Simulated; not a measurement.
# LiMn2F6Ge, r2SCAN: a self-consistent calculation at fixed positions

Program: an electronic-structure code (development build), plane waves with its own PAW datasets. The cell is a known structure type with other elements put in, then strained and with its atoms displaced. It was generated, and needn't be a real material.

## Input

Lengths are in Å, energies in eV and positions fractional. Keys for the starting density, mixing and convergence are left out.

```yaml
crystal:
  lattice:
    - [2.636879, 4.547986, 0.004565]
    - [-2.629788, 4.543892, -0.007848]
    - [0.010103, -0.001542, 4.286626]
  atoms:
    - { symbol: Li, position: [0.982154, 0.019251, 0.466249] }
    - { symbol: Mn, position: [0.31783, 0.332193, 0.227457] }
    - { symbol: Mn, position: [0.634261, 0.703021, 0.719541] }
    - { symbol: F, position: [0.108768, 0.135638, 0.736261] }
    - { symbol: F, position: [0.699021, 0.139992, 0.747807] }
    - { symbol: F, position: [0.139986, 0.723678, 0.774796] }
    - { symbol: F, position: [0.283161, 0.852353, 0.268658] }
    - { symbol: F, position: [0.893126, 0.828978, 0.24198] }
    - { symbol: F, position: [0.862622, 0.262387, 0.195757] }
    - { symbol: Ge, position: [0.011929, 0.009979, 0.997584] }
kpoints:
  mp_grid: { grid: [4, 4, 4], shift: [0.0, 0.0, 0.5] }
magnetization:
  spin_polarized: false
scf:
  occupations: { method: methfessel_paxton, width: 0.0508 }
  lower_state_search: "off"
hamiltonian:
  pseudopotentials: { kind: paw }
  xc: r2scan
basis:
  ecutwfc: 500
```

## Result

- Free energy: -17157.1532 eV per cell, -1715.7153 eV per atom (its zero depends on the PAW datasets)
- Energy extrapolated to zero smearing: -17157.1530 eV per cell
- Valence electrons: 89
- k-points at the start of the run: 32
- Spin: not polarised

Electrons near each atom are the smooth valence density's integral over a sphere (radii in Å: Li 1.40, Mn 1.40, F 0.96, Ge 1.40). The spheres may overlap, only waves up to 11 Å⁻¹ are summed, and the values aren't ionic charges.

| Atom | Electrons |
|---|---|
| Li 1 | 9.61 |
| Mn 2 | 13.91 |
| Mn 3 | 13.88 |
| F 4 | 7.11 |
| F 5 | 6.86 |
| F 6 | 6.97 |
| F 7 | 6.93 |
| F 8 | 6.92 |
| F 9 | 7.21 |
| Ge 10 | 20.34 |

Long-wave Fourier components of the smooth valence density, as its integral over the cell times exp(-iG·r), in electrons:

| h k l | d, Å | Re | Im |
|---|---|---|---|
| 1 0 0 | 4.560 | 14.7 | -2.95 |
| 0 1 0 | 4.554 | 17.2 | 1.07 |
| 1 1 0 | 4.546 | 14.8 | -1.25 |
| 0 0 1 | 4.287 | 10.3 | -0.10 |
| 1 0 1 | 3.129 | -2.81 | -5.55 |
| 0 1 -1 | 3.128 | 18.9 | -7.16 |
| 1 1 -1 | 3.120 | -2.72 | 1.28 |
| 1 1 1 | 3.118 | 21.0 | 3.01 |
| 1 0 -1 | 3.118 | 23.2 | 1.39 |
| 0 1 1 | 3.115 | -5.45 | -1.82 |
| 1 -1 0 | 2.633 | 20.8 | 4.23 |
| 2 1 0 | 2.628 | 23.3 | 0.30 |
| 1 2 0 | 2.625 | 22.7 | -4.77 |
| 2 0 0 | 2.280 | -4.44 | -3.71 |

This state isn't known to be the ground state.
